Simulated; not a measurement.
# Y2Br4Cs2, r2SCAN: a self-consistent calculation at fixed positions

Program: an electronic-structure code (development build), plane waves with its own PAW datasets. The cell is a known structure type with other elements put in, then strained and with its atoms displaced. It was generated, and needn't be a real material.

## Input

Lengths are in Å, energies in eV and positions fractional. Keys for the starting density, mixing and convergence are left out.

```yaml
crystal:
  lattice:
    - [0.049343, 4.557631, -0.160934]
    - [7.981891, -2.193335, 0.181948]
    - [-0.102743, 0.282261, -8.391211]
  atoms:
    - { symbol: "Y", position: [0.125718, 0.233026, 0.251314] }
    - { symbol: "Y", position: [0.826134, 0.778957, 0.783922] }
    - { symbol: Br, position: [0.01804, 0.998797, 0.997982] }
    - { symbol: Br, position: [0.002493, 3.3e-05, 0.495876] }
    - { symbol: Br, position: [0.322662, 0.597857, 0.757813] }
    - { symbol: Br, position: [0.736331, 0.428173, 0.239923] }
    - { symbol: Cs, position: [0.570736, 0.243101, 0.74867] }
    - { symbol: Cs, position: [0.362915, 0.748969, 0.261555] }
kpoints:
  mp_grid: { grid: [4, 3, 2], shift: [0.5, 0.5, 0.5] }
magnetization:
  spin_polarized: false
scf:
  occupations: { method: methfessel_paxton, width: 0.0885 }
  lower_state_search: "off"
hamiltonian:
  pseudopotentials: { kind: paw }
  xc: r2scan
basis:
  ecutwfc: 500
```

## Result

- Free energy: -30270.9601 eV per cell, -3783.8700 eV per atom (its zero depends on the PAW datasets)
- Energy extrapolated to zero smearing: -30270.9617 eV per cell
- Valence electrons: 68
- k-points at the start of the run: 12
- Spin: not polarised

Electrons near each atom are the smooth valence density's integral over a sphere (radii in Å: Y 1.40, Br 1.40, Cs 1.40). The spheres may overlap, only waves up to 11 Å⁻¹ are summed, and the values aren't ionic charges.

| Atom | Electrons |
|---|---|
| Y 1 | 8.92 |
| Y 2 | 9.07 |
| Br 3 | 6.24 |
| Br 4 | 6.15 |
| Br 5 | 6.26 |
| Br 6 | 6.19 |
| Cs 7 | 6.70 |
| Cs 8 | 6.70 |

Long-wave Fourier components of the smooth valence density, as its integral over the cell times exp(-iG·r), in electrons:

| h k l | d, Å | Re | Im |
|---|---|---|---|
| 0 0 1 | 8.374 | 2.07 | -0.29 |
| 0 1 0 | 8.003 | 4.87 | 0.87 |
| 0 1 -1 | 5.862 | 9.40 | 0.18 |
| 0 1 1 | 5.712 | -9.87 | 2.78 |
| 1 0 0 | 4.402 | 7.28 | -0.44 |
| 1 -1 0 | 4.349 | 13.2 | 0.84 |
| 0 0 2 | 4.187 | -23.2 | 3.91 |
| 0 2 0 | 4.002 | -9.63 | -0.15 |
| 1 0 1 | 3.996 | -7.55 | -3.35 |
| 1 -1 1 | 3.981 | 6.63 | 2.07 |
| 1 0 -1 | 3.804 | 8.62 | 5.54 |
| 0 1 -2 | 3.750 | 16.6 | -0.81 |
| 1 -1 -1 | 3.749 | -3.40 | -4.10 |
| 0 1 2 | 3.671 | 8.87 | 1.08 |

This state isn't known to be the ground state.
